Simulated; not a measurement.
# Ca4O6Cu2, r2SCAN +U: a self-consistent calculation at fixed positions

Program: an electronic-structure code (development build), plane waves with its own PAW datasets. The cell matches entry 1525978 of the Crystallography Open Database, at 0.963 times its volume per atom.

## Input

Lengths are in Å, energies in eV and positions fractional. Keys for the starting density, mixing and convergence are left out.

```yaml
crystal:
  lattice:
    - [-12.07616475, 3.71566705, 3.21109467]
    - [6.03808238, -1.85783352, 1.60554733]
    - [6.03808238, 1.85783352, -1.60554733]
  atoms:
    - { symbol: Ca, position: [0.25, 0.161, 0.661] }
    - { symbol: Ca, position: [0.75, 0.161, 0.661] }
    - { symbol: Ca, position: [0.25, 0.839, 0.339] }
    - { symbol: Ca, position: [0.75, 0.839, 0.339] }
    - { symbol: O, position: [0.0, 0.0, 0.0] }
    - { symbol: O, position: [0.5, 0.0, 0.0] }
    - { symbol: Cu, position: [0.25, 0.0, 0.5] }
    - { symbol: Cu, position: [0.75, 0.0, 0.5] }
    - { symbol: O, position: [0.25, 0.339, 0.839] }
    - { symbol: O, position: [0.75, 0.339, 0.839] }
    - { symbol: O, position: [0.25, 0.661, 0.161] }
    - { symbol: O, position: [0.75, 0.661, 0.161] }
kpoints:
  mp_grid: { grid: [4, 6, 5], shift: [0.5, 0.0, 0.5] }
magnetization:
  spin_polarized: true
scf:
  occupations: { method: fermi_dirac }
hamiltonian:
  pseudopotentials: { kind: paw }
  xc: r2scan
  hubbard:
    projectors: all-electron-ortho-atomic
    sites: [{ species: Cu, l: d, u: 1.87, j: 0.7 }]
basis:
  ecutwfc: 500
```

## Result

- Free energy: -23954.8407 eV per cell, -1996.2367 eV per atom (its zero depends on the PAW datasets)
- Energy extrapolated to zero smearing: -23954.7670 eV per cell
- Valence electrons: 114
- k-points at the start of the run: 60
- Spin: collinear
- Total spin moment of the cell: about 2.0 μB

Electrons near each atom are the smooth valence density's integral over a sphere (radii in Å: Ca 1.40, O 0.95, Cu 1.40). The spheres may overlap, only waves up to 11 Å⁻¹ are summed, and the values aren't ionic charges. The spin moments are the program's own, from other spheres that don't overlap.

| Atom | Electrons | Spin moment, μB |
|---|---|---|
| Ca 1 | 9.29 | 0.00 |
| Ca 2 | 9.29 | 0.00 |
| Ca 3 | 9.29 | 0.00 |
| Ca 4 | 9.29 | 0.00 |
| O 5 | 5.60 | 0.51 |
| O 6 | 5.60 | 0.51 |
| Cu 7 | 20.03 | 0.07 |
| Cu 8 | 20.03 | 0.07 |
| O 9 | 5.64 | 0.22 |
| O 10 | 5.64 | 0.22 |
| O 11 | 5.64 | 0.22 |
| O 12 | 5.64 | 0.22 |

Long-wave Fourier components of the smooth valence density, as its integral over the cell times exp(-iG·r), in electrons:

| h k l | d, Å | Re | Im |
|---|---|---|---|
| 2 -1 -1 | 6.038 | 21.8 | 0.00 |
| 2 -1 0 | 3.551 | -24.1 | 0.00 |
| 0 0 1 | 3.551 | -24.1 | 0.00 |
| 0 1 0 | 3.103 | 41.2 | 0.00 |
| 2 0 -1 | 3.103 | 41.2 | 0.00 |
| 4 -2 -2 | 3.019 | 12.7 | 0.00 |
| 4 -2 -1 | 2.730 | -15.9 | 0.00 |
| 2 -1 -2 | 2.730 | -15.9 | 0.00 |
| 4 -1 -2 | 2.510 | 31.0 | 0.00 |
| 2 -2 -1 | 2.510 | 31.0 | 0.00 |
| 2 0 0 | 2.429 | -52.8 | 0.00 |
| 0 1 -1 | 2.429 | -52.8 | 0.00 |
| 4 -1 -1 | 2.254 | -4.54 | 0.00 |
| 0 1 1 | 2.254 | -4.54 | 0.00 |

This state isn't known to be the ground state.
